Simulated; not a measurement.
# Se6IPrBi2Sb2Te, PBE: a self-consistent calculation at fixed positions

Program: an electronic-structure code (development build), plane waves with its own PAW datasets. The cell is a stack of two films. It was generated, and needn't be a real material.

## Input

Lengths are in Å, energies in eV and positions fractional. Keys for the starting density, mixing and convergence are left out.

```yaml
crystal:
  lattice:
    - [10.502768, 0.154966, 0.026172]
    - [-0.482212, -4.289439, -0.030636]
    - [0.02191, 0.061077, 9.059318]
  atoms:
    - { symbol: Se, position: [0.99016, 0.738203, 0.149129] }
    - { symbol: Se, position: [0.994739, 0.240913, 0.411258] }
    - { symbol: Se, position: [0.289625, 0.766494, 0.143936] }
    - { symbol: Se, position: [0.29524, 0.27591, 0.422467] }
    - { symbol: I, position: [0.64303, 0.768761, 0.430013] }
    - { symbol: Pr, position: [0.143861, 0.730567, 0.415444] }
    - { symbol: Bi, position: [0.859177, 0.249187, 0.131255] }
    - { symbol: Bi, position: [0.404742, 0.245894, 0.152544] }
    - { symbol: Sb, position: [0.937933, 0.401618, 0.914056] }
    - { symbol: Sb, position: [0.602645, 0.24443, 0.609539] }
    - { symbol: Te, position: [0.394564, 0.131757, 0.845472] }
    - { symbol: Se, position: [0.137335, 0.550611, 0.679188] }
    - { symbol: Se, position: [0.767045, 0.826197, 0.73864] }
kpoints:
  mp_grid: { grid: [2, 4, 2], shift: [0.0, 0.0, 0.0] }
magnetization:
  spin_polarized: false
scf:
  occupations: { method: fermi_dirac }
  lower_state_search: "off"
hamiltonian:
  pseudopotentials: { kind: paw }
  xc: pbe
basis:
  ecutwfc: 420
```

## Result

- Free energy: -91997.1538 eV per cell, -7076.7041 eV per atom (its zero depends on the PAW datasets)
- Energy extrapolated to zero smearing: -91996.9847 eV per cell
- Valence electrons: 202
- k-points at the start of the run: 12
- Spin: not polarised

Electrons near each atom are the smooth valence density's integral over a sphere (radii in Å: Se 1.40, I 1.40, Pr 1.40, Bi 1.40, Sb 1.40, Te 1.40). The spheres may overlap, only waves up to 11 Å⁻¹ are summed, and the values aren't ionic charges.

| Atom | Electrons |
|---|---|
| Se 1 | 15.35 |
| Se 2 | 15.17 |
| Se 3 | 15.40 |
| Se 4 | 15.19 |
| I 5 | 15.17 |
| Pr 6 | 10.84 |
| Bi 7 | 13.39 |
| Bi 8 | 13.08 |
| Sb 9 | 13.48 |
| Sb 10 | 12.97 |
| Te 11 | 14.04 |
| Se 12 | 14.94 |
| Se 13 | 14.81 |

Long-wave Fourier components of the smooth valence density, as its integral over the cell times exp(-iG·r), in electrons:

| h k l | d, Å | Re | Im |
|---|---|---|---|
| 1 0 0 | 10.420 | 18.8 | -13.9 |
| 0 0 1 | 9.059 | -13.2 | -16.0 |
| 1 0 1 | 6.847 | -11.8 | -10.8 |
| 1 0 -1 | 6.825 | 27.3 | 10.9 |
| 2 0 0 | 5.210 | -0.26 | 15.2 |
| 0 0 2 | 4.529 | -4.14 | -7.61 |
| 2 0 1 | 4.523 | 31.1 | 48.5 |
| 2 0 -1 | 4.510 | -6.04 | 66.0 |
| 0 1 0 | 4.282 | -7.17 | -10.8 |
| 1 0 2 | 4.159 | 3.00 | 1.10 |
| 1 0 -2 | 4.149 | -2.44 | -1.30 |
| 1 -1 0 | 4.149 | -17.7 | -3.27 |
| 0 1 -1 | 3.891 | -0.57 | 5.38 |
| 0 1 1 | 3.851 | 5.60 | -0.30 |

This state isn't known to be the ground state.
